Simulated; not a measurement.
# Ni2SnV, PBE: a self-consistent calculation at fixed positions

Program: an electronic-structure code (development build), plane waves with its own PAW datasets. The cell matches entry 1522212 of the Crystallography Open Database, at 1.024 times its volume per atom.

## Input

Lengths are in Å, energies in eV and positions fractional. Keys for the starting density, mixing and convergence are left out.

```yaml
crystal:
  lattice:
    - [0.0, 3.04102, 3.04102]
    - [3.04102, 0.0, 3.04102]
    - [3.04102, 3.04102, 0.0]
  atoms:
    - { symbol: Ni, position: [0.25, 0.25, 0.25] }
    - { symbol: Ni, position: [0.75, 0.75, 0.75] }
    - { symbol: Sn, position: [0.0, 0.0, 0.0] }
    - { symbol: V, position: [0.5, 0.5, 0.5] }
kpoints:
  mp_grid: { grid: [5, 5, 5], shift: [0.0, 0.0, 0.0] }
magnetization:
  spin_polarized: false
scf:
  occupations: { method: fermi_dirac }
  lower_state_search: "off"
hamiltonian:
  pseudopotentials: { kind: paw }
  xc: pbe
basis:
  ecutwfc: 420
```

## Result

- Free energy: -20616.5371 eV per cell, -5154.1343 eV per atom (its zero depends on the PAW datasets)
- Energy extrapolated to zero smearing: -20616.4523 eV per cell
- Valence electrons: 63
- k-points at the start of the run: 10
- Spin: not polarised

Electrons near each atom are the smooth valence density's integral over a sphere (radii in Å: Ni 1.38, Sn 1.40, V 1.40). The spheres may overlap, only waves up to 11 Å⁻¹ are summed, and the values aren't ionic charges.

| Atom | Electrons |
|---|---|
| Ni 1 | 17.80 |
| Ni 2 | 17.80 |
| Sn 3 | 12.60 |
| V 4 | 12.19 |

Long-wave Fourier components of the smooth valence density, as its integral over the cell times exp(-iG·r), in electrons:

| h k l | d, Å | Re | Im |
|---|---|---|---|
| 0 1 1 | 3.041 | -10.8 | 0.00 |
| 1 0 1 | 3.041 | -10.8 | 0.00 |
| 1 1 0 | 3.041 | -10.8 | 0.00 |
| 1 2 1 | 2.150 | 34.0 | 0.00 |
| 2 1 1 | 2.150 | 34.0 | 0.00 |
| 0 1 -1 | 2.150 | 34.0 | 0.00 |
| 1 0 -1 | 2.150 | 34.0 | 0.00 |
| 1 1 2 | 2.150 | 34.0 | 0.00 |
| 1 -1 0 | 2.150 | 34.0 | 0.00 |
| 0 1 2 | 1.834 | -0.48 | 0.00 |
| 0 2 1 | 1.834 | -0.48 | 0.00 |
| 1 0 2 | 1.834 | -0.48 | 0.00 |
| 1 1 -1 | 1.834 | -0.48 | 0.00 |
| 1 2 0 | 1.834 | -0.48 | 0.00 |

This state isn't known to be the ground state.
